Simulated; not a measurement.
# Bi2InLu, r2SCAN: a self-consistent calculation at fixed positions

Program: an electronic-structure code (development build), plane waves with its own PAW datasets. The cell is disordered. It was generated, and needn't be a real material.

## Input

Lengths are in Å, energies in eV and positions fractional. Keys for the starting density, mixing and convergence are left out.

```yaml
crystal:
  lattice:
    - [5.785691, 0.337246, 0.095261]
    - [-0.191295, 5.087495, 0.118189]
    - [-0.867022, 0.353799, 3.939792]
  atoms:
    - { symbol: Bi, position: [0.840706, 0.144325, 0.495549] }
    - { symbol: Bi, position: [0.367747, 0.121688, 0.886782] }
    - { symbol: In, position: [0.660192, 0.625693, 0.023524] }
    - { symbol: Lu, position: [0.203069, 0.645396, 0.367797] }
kpoints:
  mp_grid: { grid: [3, 4, 5], shift: [0.0, 0.0, 0.5] }
magnetization:
  spin_polarized: false
scf:
  occupations: { method: fermi_dirac }
  lower_state_search: "off"
hamiltonian:
  pseudopotentials: { kind: paw }
  xc: r2scan
basis:
  ecutwfc: 500
```

## Result

- Free energy: -45177.6501 eV per cell, -11294.4125 eV per atom (its zero depends on the PAW datasets)
- Energy extrapolated to zero smearing: -45177.6008 eV per cell
- Valence electrons: 68
- k-points at the start of the run: 31
- Spin: not polarised

Electrons near each atom are the smooth valence density's integral over a sphere (radii in Å: Bi 1.40, In 1.40, Lu 1.40). The spheres may overlap, only waves up to 11 Å⁻¹ are summed, and the values aren't ionic charges.

| Atom | Electrons |
|---|---|
| Bi 1 | 12.84 |
| Bi 2 | 12.95 |
| In 3 | 11.50 |
| Lu 4 | 22.73 |

Long-wave Fourier components of the smooth valence density, as its integral over the cell times exp(-iG·r), in electrons:

| h k l | d, Å | Re | Im |
|---|---|---|---|
| 1 0 0 | 5.682 | -1.09 | -10.5 |
| 0 1 0 | 5.052 | -4.72 | 7.00 |
| 0 0 1 | 3.943 | -6.50 | -9.48 |
| 1 1 0 | 3.862 | 9.12 | 7.12 |
| 1 -1 0 | 3.694 | -12.0 | 4.24 |
| 1 0 -1 | 3.586 | -10.7 | 13.9 |
| 0 1 1 | 3.314 | 16.3 | 11.4 |
| 1 -1 -1 | 3.049 | 11.4 | -30.5 |
| 1 0 1 | 2.977 | -22.7 | -0.42 |
| 0 1 -1 | 2.936 | -12.7 | -13.6 |
| 2 0 0 | 2.841 | -20.6 | -1.40 |
| 1 1 -1 | 2.814 | -30.0 | -5.24 |
| 1 1 1 | 2.708 | -11.1 | -27.9 |
| 2 0 -1 | 2.555 | 19.5 | -10.5 |

This state isn't known to be the ground state.
